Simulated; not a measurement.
# Os4Th2, a composed functional: a self-consistent calculation at fixed positions

Program: an electronic-structure code (development build), plane waves with its own PAW datasets. The cell matches entry 1539218 of the Crystallography Open Database, at 0.991 times its volume per atom.

## Input

Lengths are in Å, energies in eV and positions fractional. Keys for the starting density, mixing and convergence are left out.

```yaml
crystal:
  lattice:
    - [0.0, 3.84032791, 3.84032791]
    - [3.84032791, 0.0, 3.84032791]
    - [3.84032791, 3.84032791, 0.0]
  atoms:
    - { symbol: Os, position: [0.625, 0.625, 0.625] }
    - { symbol: Os, position: [0.125, 0.625, 0.625] }
    - { symbol: Os, position: [0.625, 0.625, 0.125] }
    - { symbol: Os, position: [0.625, 0.125, 0.625] }
    - { symbol: Th, position: [0.0, 0.0, 0.0] }
    - { symbol: Th, position: [0.25, 0.25, 0.25] }
kpoints:
  mp_grid: { grid: [4, 4, 4], shift: [0.0, 0.0, 0.0] }
magnetization:
  spin_polarized: false
scf:
  occupations: { method: fermi_dirac }
  lower_state_search: "off"
hamiltonian:
  pseudopotentials: { kind: paw }
  xc: { exchange: rpbe, correlation: none }
basis:
  ecutwfc: 420
```

## Result

- Free energy: -71280.5672 eV per cell, -11880.0945 eV per atom (its zero depends on the PAW datasets)
- Energy extrapolated to zero smearing: -71280.4824 eV per cell
- Valence electrons: 88
- k-points at the start of the run: 8
- Spin: not polarised

Electrons near each atom are the smooth valence density's integral over a sphere (radii in Å: Os 1.40, Th 1.40). The spheres may overlap, only waves up to 11 Å⁻¹ are summed, and the values aren't ionic charges.

| Atom | Electrons |
|---|---|
| Os 1 | 15.02 |
| Os 2 | 15.02 |
| Os 3 | 15.02 |
| Os 4 | 15.02 |
| Th 5 | 8.76 |
| Th 6 | 8.76 |

Long-wave Fourier components of the smooth valence density, as its integral over the cell times exp(-iG·r), in electrons:

| h k l | d, Å | Re | Im |
|---|---|---|---|
| 0 1 0 | 4.434 | -10.3 | 10.3 |
| 1 0 0 | 4.434 | -10.3 | 10.3 |
| 0 0 1 | 4.434 | -10.3 | 10.3 |
| 1 1 1 | 4.434 | -10.3 | -10.3 |
| 0 1 -1 | 2.716 | 5.94 | 0.00 |
| 1 0 -1 | 2.716 | 5.94 | 0.00 |
| 1 2 1 | 2.716 | 5.94 | 0.00 |
| 1 -1 0 | 2.716 | 5.94 | 0.00 |
| 2 1 1 | 2.716 | 5.94 | 0.00 |
| 1 1 2 | 2.716 | 5.94 | 0.00 |
| 0 2 1 | 2.316 | 11.2 | 11.2 |
| 1 1 -1 | 2.316 | 11.2 | -11.2 |
| 1 2 0 | 2.316 | 11.2 | 11.2 |
| 1 -1 1 | 2.316 | 11.2 | -11.2 |

This state isn't known to be the ground state.
